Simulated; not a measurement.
# NAuCa3, r2SCAN: a self-consistent calculation at fixed positions

Program: an electronic-structure code (development build), plane waves with its own PAW datasets. The cell is strained, with displaced atoms. It was generated, and needn't be a real material.

## Input

Lengths are in Å, energies in eV and positions fractional. Keys for the starting density, mixing and convergence are left out.

```yaml
crystal:
  lattice:
    - [5.080465, -0.05157, -0.027132]
    - [-0.05157, 4.928211, 0.035006]
    - [-0.027132, 0.035006, 4.824467]
  atoms:
    - { symbol: "N", position: [0.491584, 0.52776, 0.455244] }
    - { symbol: Au, position: [0.983073, 0.025708, 0.01347] }
    - { symbol: Ca, position: [0.945292, 0.50588, 0.481666] }
    - { symbol: Ca, position: [0.517048, 0.006617, 0.480181] }
    - { symbol: Ca, position: [0.45133, 0.466719, 0.986577] }
kpoints:
  mp_grid: { grid: [4, 4, 4], shift: [0.0, 0.0, 0.5] }
magnetization:
  spin_polarized: false
scf:
  occupations: { method: fermi_dirac }
  lower_state_search: "off"
hamiltonian:
  pseudopotentials: { kind: paw }
  xc: r2scan
basis:
  ecutwfc: 500
```

## Result

- Free energy: -19017.1268 eV per cell, -3803.4254 eV per atom (its zero depends on the PAW datasets)
- Energy extrapolated to zero smearing: -19017.0782 eV per cell
- Valence electrons: 54
- k-points at the start of the run: 32
- Spin: not polarised

Electrons near each atom are the smooth valence density's integral over a sphere (radii in Å: N 1.02, Au 1.40, Ca 1.40). The spheres may overlap, only waves up to 11 Å⁻¹ are summed, and the values aren't ionic charges.

| Atom | Electrons |
|---|---|
| N 1 | 4.77 |
| Au 2 | 17.77 |
| Ca 3 | 8.47 |
| Ca 4 | 8.48 |
| Ca 5 | 8.51 |

Long-wave Fourier components of the smooth valence density, as the integral over the cell of the density times exp(-iG·r), in electrons:

| h k l | d, Å | Re | Im |
|---|---|---|---|
| 1 0 0 | 5.079 | 3.45 | 2.57 |
| 0 1 0 | 4.927 | 3.59 | -3.38 |
| 0 0 1 | 4.824 | 3.71 | -3.83 |
| 1 -1 0 | 3.573 | 11.1 | 3.17 |
| 1 0 -1 | 3.517 | 10.9 | -2.66 |
| 1 1 0 | 3.501 | 10.6 | 0.85 |
| 1 0 1 | 3.479 | 11.9 | -3.44 |
| 0 1 1 | 3.472 | 10.8 | -4.64 |
| 0 1 -1 | 3.423 | 10.5 | -3.47 |
| 1 -1 -1 | 2.896 | 23.2 | 4.58 |
| 1 -1 1 | 2.847 | 23.3 | 4.24 |
| 1 1 1 | 2.837 | 22.3 | 2.98 |
| 1 1 -1 | 2.830 | 23.2 | 3.45 |
| 2 0 0 | 2.540 | 25.1 | 7.15 |

This state isn't known to be the ground state.
